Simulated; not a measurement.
# RuAl, r2SCAN: a self-consistent calculation at fixed positions

Program: an electronic-structure code (development build), plane waves with its own PAW datasets. The cell matches entry 1527371 of the Crystallography Open Database, at 0.970 times its volume per atom.

## Input

Lengths are in Å, energies in eV and positions fractional. Keys for the starting density, mixing and convergence are left out.

```yaml
crystal:
  lattice:
    - [2.961481, 0.0, 0.0]
    - [0.0, 2.961481, 0.0]
    - [0.0, 0.0, 2.961481]
  atoms:
    - { symbol: Ru, position: [0.5, 0.5, 0.5] }
    - { symbol: Al, position: [0.0, 0.0, 0.0] }
kpoints:
  mp_grid: { grid: [6, 6, 6], shift: [0.5, 0.5, 0.5] }
magnetization:
  spin_polarized: false
scf:
  occupations: { method: cold, width: 0.0125 }
  lower_state_search: "off"
hamiltonian:
  pseudopotentials: { kind: paw }
  xc: r2scan
basis:
  ecutwfc: 500
```

## Result

- Free energy: -6432.5433 eV per cell, -3216.2716 eV per atom (its zero depends on the PAW datasets)
- Energy extrapolated to zero smearing: -6432.5431 eV per cell
- Valence electrons: 19
- k-points at the start of the run: 10
- Spin: not polarised

Electrons near each atom are the smooth valence density's integral over a sphere (radii in Å: Ru 1.40, Al 1.40). The spheres may overlap, only waves up to 11 Å⁻¹ are summed, and the values aren't ionic charges.

| Atom | Electrons |
|---|---|
| Ru 1 | 15.49 |
| Al 2 | 2.75 |

Long-wave Fourier components of the smooth valence density, as its integral over the cell times exp(-iG·r), in electrons:

| h k l | d, Å | Re | Im |
|---|---|---|---|
| 0 0 1 | 2.962 | -9.08 | 0.00 |
| 0 1 0 | 2.962 | -9.08 | 0.00 |
| 1 0 0 | 2.962 | -9.08 | 0.00 |
| 0 1 1 | 2.094 | 6.09 | 0.00 |
| 0 1 -1 | 2.094 | 6.09 | 0.00 |
| 1 0 1 | 2.094 | 6.09 | 0.00 |
| 1 0 -1 | 2.094 | 6.09 | 0.00 |
| 1 1 0 | 2.094 | 6.09 | 0.00 |
| 1 -1 0 | 2.094 | 6.09 | 0.00 |
| 1 1 1 | 1.710 | -4.48 | 0.00 |
| 1 1 -1 | 1.710 | -4.48 | 0.00 |
| 1 -1 1 | 1.710 | -4.48 | 0.00 |
| 1 -1 -1 | 1.710 | -4.48 | 0.00 |
| 0 0 2 | 1.481 | 2.78 | 0.00 |

This state isn't known to be the ground state.
